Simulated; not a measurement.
# Ca2Rh2Sn8, r2SCAN: a self-consistent calculation at fixed positions

Program: an electronic-structure code (development build), plane waves with its own PAW datasets. The cell is a known structure type with other elements put in, at an estimated volume. It was generated, and needn't be a real material.

## Input

Lengths are in Å, energies in eV and positions fractional. Keys for the starting density, mixing and convergence are left out.

```yaml
crystal:
  lattice:
    - [0.0, 6.908574, 0.0]
    - [6.908574, 0.0, 0.0]
    - [3.454287, 3.454287, -5.959121]
  atoms:
    - { symbol: Ca, position: [0.0, 0.0, 0.0] }
    - { symbol: Ca, position: [0.5, 0.5, 0.0] }
    - { symbol: Rh, position: [0.25, 0.25, 0.5] }
    - { symbol: Rh, position: [0.75, 0.75, 0.5] }
    - { symbol: Sn, position: [0.70492, 0.52566, 0.26942] }
    - { symbol: Sn, position: [0.52566, 0.02566, 0.26942] }
    - { symbol: Sn, position: [0.02566, 0.20492, 0.26942] }
    - { symbol: Sn, position: [0.20492, 0.70492, 0.26942] }
    - { symbol: Sn, position: [0.79508, 0.29508, 0.73058] }
    - { symbol: Sn, position: [0.97434, 0.79508, 0.73058] }
    - { symbol: Sn, position: [0.47434, 0.97434, 0.73058] }
    - { symbol: Sn, position: [0.29508, 0.47434, 0.73058] }
kpoints:
  mp_grid: { grid: [3, 3, 3], shift: [0.0, 0.0, 0.5] }
magnetization:
  spin_polarized: false
scf:
  occupations: { method: fermi_dirac }
  lower_state_search: "off"
hamiltonian:
  pseudopotentials: { kind: paw }
  xc: r2scan
basis:
  ecutwfc: 500
```

## Result

- Free energy: -64786.0770 eV per cell, -5398.8397 eV per atom (its zero depends on the PAW datasets)
- Energy extrapolated to zero smearing: -64785.9875 eV per cell
- Valence electrons: 166
- k-points at the start of the run: 6
- Spin: not polarised

Electrons near each atom are the smooth valence density's integral over a sphere (radii in Å: Ca 1.40, Rh 1.40, Sn 1.40). The spheres may overlap, only waves up to 11 Å⁻¹ are summed, and the values aren't ionic charges.

| Atom | Electrons |
|---|---|
| Ca 1 | 8.67 |
| Ca 2 | 8.67 |
| Rh 3 | 16.17 |
| Rh 4 | 16.17 |
| Sn 5 | 12.21 |
| Sn 6 | 12.21 |
| Sn 7 | 12.21 |
| Sn 8 | 12.21 |
| Sn 9 | 12.21 |
| Sn 10 | 12.21 |
| Sn 11 | 12.21 |
| Sn 12 | 12.21 |

Long-wave Fourier components of the smooth valence density, as its integral over the cell times exp(-iG·r), in electrons:

| h k l | d, Å | Re | Im |
|---|---|---|---|
| 0 0 1 | 5.959 | -25.1 | 0.00 |
| 1 1 1 | 4.885 | 18.5 | 0.00 |
| 1 -1 0 | 4.885 | 18.5 | 0.00 |
| 1 1 0 | 3.778 | -9.32 | 0.00 |
| 1 1 2 | 3.778 | -9.32 | 0.00 |
| 1 -1 1 | 3.778 | -9.32 | 0.00 |
| 1 -1 -1 | 3.778 | -9.32 | 0.00 |
| 0 2 1 | 3.454 | 5.21 | 0.00 |
| 2 0 1 | 3.454 | 5.21 | 0.00 |
| 1 2 1 | 2.991 | 32.9 | 0.00 |
| 1 2 2 | 2.991 | 32.9 | 0.00 |
| 1 -2 0 | 2.991 | -32.9 | 0.00 |
| 1 -2 -1 | 2.991 | -32.9 | 0.00 |
| 2 1 1 | 2.991 | -32.9 | 0.00 |

This state isn't known to be the ground state.
